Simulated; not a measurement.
# Na2F8Au2, a composed functional: a self-consistent calculation at fixed positions

Program: an electronic-structure code (development build), plane waves with its own PAW datasets. The cell is a known structure type with other elements put in, at an estimated volume. It was generated, and needn't be a real material.

## Input

Lengths are in Å, energies in eV and positions fractional. Keys for the starting density, mixing and convergence are left out.

```yaml
crystal:
  lattice:
    - [0.0, 5.820528, 0.0]
    - [5.820528, 0.0, 0.0]
    - [2.910264, 2.910264, -5.435902]
  atoms:
    - { symbol: Na, position: [0.25, 0.25, 0.5] }
    - { symbol: Na, position: [0.75, 0.75, 0.5] }
    - { symbol: F, position: [0.5478, 0.0478, 0.2392] }
    - { symbol: F, position: [0.0478, 0.213, 0.2392] }
    - { symbol: F, position: [0.213, 0.713, 0.2392] }
    - { symbol: F, position: [0.713, 0.5478, 0.2392] }
    - { symbol: F, position: [0.9522, 0.787, 0.7608] }
    - { symbol: F, position: [0.4522, 0.9522, 0.7608] }
    - { symbol: F, position: [0.287, 0.4522, 0.7608] }
    - { symbol: F, position: [0.787, 0.287, 0.7608] }
    - { symbol: Au, position: [0.5, 0.0, 0.0] }
    - { symbol: Au, position: [0.0, 0.5, 0.0] }
kpoints:
  mp_grid: { grid: [4, 4, 4], shift: [0.0, 0.0, 0.5] }
magnetization:
  spin_polarized: false
scf:
  occupations: { method: gaussian, width: 0.1411 }
  lower_state_search: "off"
hamiltonian:
  pseudopotentials: { kind: paw }
  xc: { exchange: { slater: 0.55, rpbe: 0.45 }, correlation: pbe }
basis:
  ecutwfc: 420
```

## Result

- Free energy: -35203.7392 eV per cell, -2933.6449 eV per atom (its zero depends on the PAW datasets)
- Energy extrapolated to zero smearing: -35203.7392 eV per cell
- Valence electrons: 112
- k-points at the start of the run: 11
- Spin: not polarised

Electrons near each atom are the smooth valence density's integral over a sphere (radii in Å: Na 1.40, F 0.96, Au 1.40). The spheres may overlap, only waves up to 11 Å⁻¹ are summed, and the values aren't ionic charges.

| Atom | Electrons |
|---|---|
| Na 1 | 8.15 |
| Na 2 | 8.15 |
| F 3 | 6.70 |
| F 4 | 6.70 |
| F 5 | 6.70 |
| F 6 | 6.70 |
| F 7 | 6.70 |
| F 8 | 6.70 |
| F 9 | 6.70 |
| F 10 | 6.70 |
| Au 11 | 18.52 |
| Au 12 | 18.52 |

Long-wave Fourier components of the smooth valence density, as the integral over the cell of the density times exp(-iG·r), in electrons:

| h k l | d, Å | Re | Im |
|---|---|---|---|
| 0 0 1 | 5.436 | 19.7 | 0.00 |
| 1 1 1 | 4.116 | -25.8 | 0.00 |
| 1 -1 0 | 4.116 | -25.8 | 0.00 |
| 1 1 0 | 3.281 | -39.2 | 0.00 |
| 1 -1 1 | 3.281 | -39.2 | 0.00 |
| 1 -1 -1 | 3.281 | -39.2 | 0.00 |
| 1 1 2 | 3.281 | -39.2 | 0.00 |
| 0 2 1 | 2.910 | 13.7 | 0.00 |
| 2 0 1 | 2.910 | 13.7 | 0.00 |
| 0 0 2 | 2.718 | -6.77 | 0.00 |
| 0 2 0 | 2.566 | 5.84 | 0.00 |
| 2 0 0 | 2.566 | 5.84 | 0.00 |
| 0 2 2 | 2.566 | 5.84 | 0.00 |
| 2 0 2 | 2.566 | 5.84 | 0.00 |

This state isn't known to be the ground state.
